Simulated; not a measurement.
# Ni4La2, a composed functional: a self-consistent calculation at fixed positions

Program: an electronic-structure code (development build), plane waves with its own PAW datasets. The cell is a known structure type with other elements put in, at an estimated volume. It was generated, and needn't be a real material.

## Input

Lengths are in Å, energies in eV and positions fractional. Keys for the starting density, mixing and convergence are left out.

```yaml
crystal:
  lattice:
    - [0.0, 3.685803, 3.685803]
    - [3.685803, 0.0, 3.685803]
    - [3.685803, 3.685803, 0.0]
  atoms:
    - { symbol: Ni, position: [0.625, 0.625, 0.625] }
    - { symbol: Ni, position: [0.125, 0.625, 0.625] }
    - { symbol: Ni, position: [0.625, 0.625, 0.125] }
    - { symbol: Ni, position: [0.625, 0.125, 0.625] }
    - { symbol: La, position: [0.0, 0.0, 0.0] }
    - { symbol: La, position: [0.25, 0.25, 0.25] }
kpoints:
  mp_grid: { grid: [3, 3, 3], shift: [0, 0, 0] }
magnetization:
  spin_polarized: false
scf:
  occupations: { method: fermi_dirac }
hamiltonian:
  pseudopotentials: { kind: paw }
  xc:
    exchange: pbe
    correlation: pbe
    exx: { coeff: 0.182, omega: 0.247 }
basis:
  ecutwfc: 420
```

## Result

The hybrid ran on the mesh above. Its free energy and density were then corrected to a 4×4×4 mesh, by adding the change that a PBE run showed between the two meshes.

- Free energy: -35860.9443 eV per cell, -5976.8241 eV per atom (its zero depends on the PAW datasets)
- Valence electrons: 94
- k-points at the start of the run: 4
- Spin: not polarised

Electrons near each atom are the smooth valence density's integral over a sphere (radii in Å: Ni 1.38, La 1.40). The spheres may overlap, only waves up to 11 Å⁻¹ are summed, and the values aren't ionic charges.

| Atom | Electrons |
|---|---|
| Ni 1 | 17.68 |
| Ni 2 | 17.68 |
| Ni 3 | 17.68 |
| Ni 4 | 17.68 |
| La 5 | 8.40 |
| La 6 | 8.40 |

Long-wave Fourier components of the smooth valence density, as its integral over the cell times exp(-iG·r), in electrons:

| h k l | d, Å | Re | Im |
|---|---|---|---|
| 0 0 1 | 4.256 | -15.7 | 15.7 |
| 0 1 0 | 4.256 | -15.7 | 15.7 |
| 1 0 0 | 4.256 | -15.7 | 15.7 |
| 1 1 1 | 4.256 | -15.7 | -15.7 |
| 1 2 1 | 2.606 | 5.97 | 0.00 |
| 2 1 1 | 2.606 | 5.97 | 0.00 |
| 0 1 -1 | 2.606 | 5.97 | 0.00 |
| 1 0 -1 | 2.606 | 5.97 | 0.00 |
| 1 1 2 | 2.606 | 5.97 | 0.00 |
| 1 -1 0 | 2.606 | 5.97 | 0.00 |
| 0 1 2 | 2.223 | 18.1 | 18.1 |
| 0 2 1 | 2.223 | 18.1 | 18.1 |
| 1 0 2 | 2.223 | 18.1 | 18.1 |
| 1 1 -1 | 2.223 | 18.1 | -18.1 |

This state isn't known to be the ground state.
